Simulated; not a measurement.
# Al4As4, PBE: a self-consistent calculation at fixed positions

Program: an electronic-structure code (development build), plane waves with its own PAW datasets. The cell is disordered. It was generated, and needn't be a real material.

## Input

Lengths are in Å, energies in eV and positions fractional. Keys for the starting density, mixing and convergence are left out.

```yaml
crystal:
  lattice:
    - [7.009457, 0.064046, -0.635163]
    - [-0.444907, 4.7889, -0.717412]
    - [-0.983372, 1.245636, 6.028799]
  atoms:
    - { symbol: Al, position: [0.034547, 0.085918, 0.396528] }
    - { symbol: Al, position: [0.881285, 0.031077, 0.858831] }
    - { symbol: Al, position: [0.415056, 0.829444, 0.617537] }
    - { symbol: Al, position: [0.877652, 0.555185, 0.577173] }
    - { symbol: As, position: [0.121603, 0.614584, 0.15778] }
    - { symbol: As, position: [0.262, 0.317896, 0.826409] }
    - { symbol: As, position: [0.683565, 0.500915, 0.972735] }
    - { symbol: As, position: [0.487855, 0.321793, 0.332616] }
kpoints:
  mp_grid: { grid: [3, 4, 3], shift: [0.5, 0.5, 0.5] }
magnetization:
  spin_polarized: false
scf:
  occupations: { method: fermi_dirac }
  lower_state_search: "off"
hamiltonian:
  pseudopotentials: { kind: paw }
  xc: pbe
basis:
  ecutwfc: 420
```

## Result

- Free energy: -21571.4786 eV per cell, -2696.4348 eV per atom (its zero depends on the PAW datasets)
- Energy extrapolated to zero smearing: -21571.4139 eV per cell
- Valence electrons: 72
- k-points at the start of the run: 18
- Spin: not polarised

Electrons near each atom are the smooth valence density's integral over a sphere (radii in Å: Al 1.40, As 1.40). The spheres may overlap, only waves up to 11 Å⁻¹ are summed, and the values aren't ionic charges.

| Atom | Electrons |
|---|---|
| Al 1 | 1.70 |
| Al 2 | 1.70 |
| Al 3 | 1.63 |
| Al 4 | 1.71 |
| As 5 | 13.68 |
| As 6 | 13.72 |
| As 7 | 13.70 |
| As 8 | 13.65 |

Long-wave Fourier components of the smooth valence density, as its integral over the cell times exp(-iG·r), in electrons:

| h k l | d, Å | Re | Im |
|---|---|---|---|
| 1 0 0 | 6.818 | -6.97 | -10.2 |
| 0 0 1 | 6.039 | 16.5 | -6.10 |
| 1 0 -1 | 5.176 | 5.29 | 0.64 |
| 0 1 0 | 4.844 | -30.6 | -13.6 |
| 1 0 1 | 4.064 | 5.27 | 2.80 |
| 1 -1 0 | 4.054 | 10.3 | -15.5 |
| 0 1 1 | 3.882 | -9.59 | 9.38 |
| 1 1 0 | 3.852 | -1.59 | 15.6 |
| 1 -1 -1 | 3.701 | 11.1 | -16.5 |
| 0 1 -1 | 3.684 | -20.7 | -1.51 |
| 2 0 0 | 3.409 | -5.73 | -13.8 |
| 1 1 -1 | 3.393 | -16.9 | 5.22 |
| 2 0 -1 | 3.329 | -8.64 | 6.18 |
| 1 1 1 | 3.120 | 11.9 | -15.0 |

This state isn't known to be the ground state.
